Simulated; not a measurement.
# Cd2Ba4Te, revPBE: a self-consistent calculation at fixed positions

Program: an electronic-structure code (development build), plane waves with its own PAW datasets. The cell is a crystal's, with a point defect. It was generated, and needn't be a real material.

## Input

Lengths are in Å, energies in eV and positions fractional. Keys for the starting density, mixing and convergence are left out.

```yaml
crystal:
  lattice:
    - [-2.16656, 2.392373, 7.841386]
    - [4.724925, 0.009255, 0.107517]
    - [0.01851, 9.261774, 0.091687]
  atoms:
    - { symbol: Cd, position: [0.978556, 0.02211, 0.004892] }
    - { symbol: Cd, position: [0.026256, 0.010023, 0.495661] }
    - { symbol: Ba, position: [0.740503, 0.373815, 0.323643] }
    - { symbol: Ba, position: [0.741792, 0.371591, 0.812707] }
    - { symbol: Ba, position: [0.254126, 0.600222, 0.191655] }
    - { symbol: Ba, position: [0.262041, 0.610803, 0.678224] }
    - { symbol: Te, position: [0.334786, 0.080399, 0.432256] }
kpoints:
  mp_grid: { grid: [3, 4, 2], shift: [0.0, 0.0, 0.0] }
magnetization:
  spin_polarized: false
scf:
  occupations: { method: fermi_dirac, width: 0.0722 }
  lower_state_search: "off"
hamiltonian:
  pseudopotentials: { kind: paw }
  xc: revpbe
basis:
  ecutwfc: 420
```

## Result

- Free energy: -47334.9182 eV per cell, -6762.1312 eV per atom (its zero depends on the PAW datasets)
- Energy extrapolated to zero smearing: -47334.8344 eV per cell
- Valence electrons: 96
- k-points at the start of the run: 14
- Spin: not polarised

Electrons near each atom are the smooth valence density's integral over a sphere (radii in Å: Cd 1.40, Ba 1.40, Te 1.40). The spheres may overlap, only waves up to 11 Å⁻¹ are summed, and the values aren't ionic charges.

| Atom | Electrons |
|---|---|
| Cd 1 | 18.63 |
| Cd 2 | 18.85 |
| Ba 3 | 7.35 |
| Ba 4 | 7.31 |
| Ba 5 | 7.35 |
| Ba 6 | 7.40 |
| Te 7 | 14.40 |

Long-wave Fourier components of the smooth valence density, as its integral over the cell times exp(-iG·r), in electrons:

| h k l | d, Å | Re | Im |
|---|---|---|---|
| 0 0 1 | 8.835 | -14.8 | -7.31 |
| 1 0 0 | 7.865 | 28.0 | -13.2 |
| 1 0 1 | 7.011 | 1.35 | 18.5 |
| 1 0 -1 | 5.156 | 11.3 | 14.0 |
| 0 1 0 | 4.581 | 26.6 | -10.6 |
| 1 0 2 | 4.466 | 20.5 | -12.0 |
| 1 -1 0 | 4.464 | 17.5 | -8.53 |
| 0 0 2 | 4.418 | 25.7 | 9.40 |
| 0 1 1 | 4.202 | -11.6 | -1.06 |
| 1 -1 1 | 4.146 | -4.27 | 15.8 |
| 2 0 1 | 4.075 | 9.83 | 1.21 |
| 0 1 -1 | 3.944 | -6.37 | 8.55 |
| 2 0 0 | 3.932 | 4.43 | 9.33 |
| 1 -1 -1 | 3.841 | 4.70 | 16.9 |

This state isn't known to be the ground state.
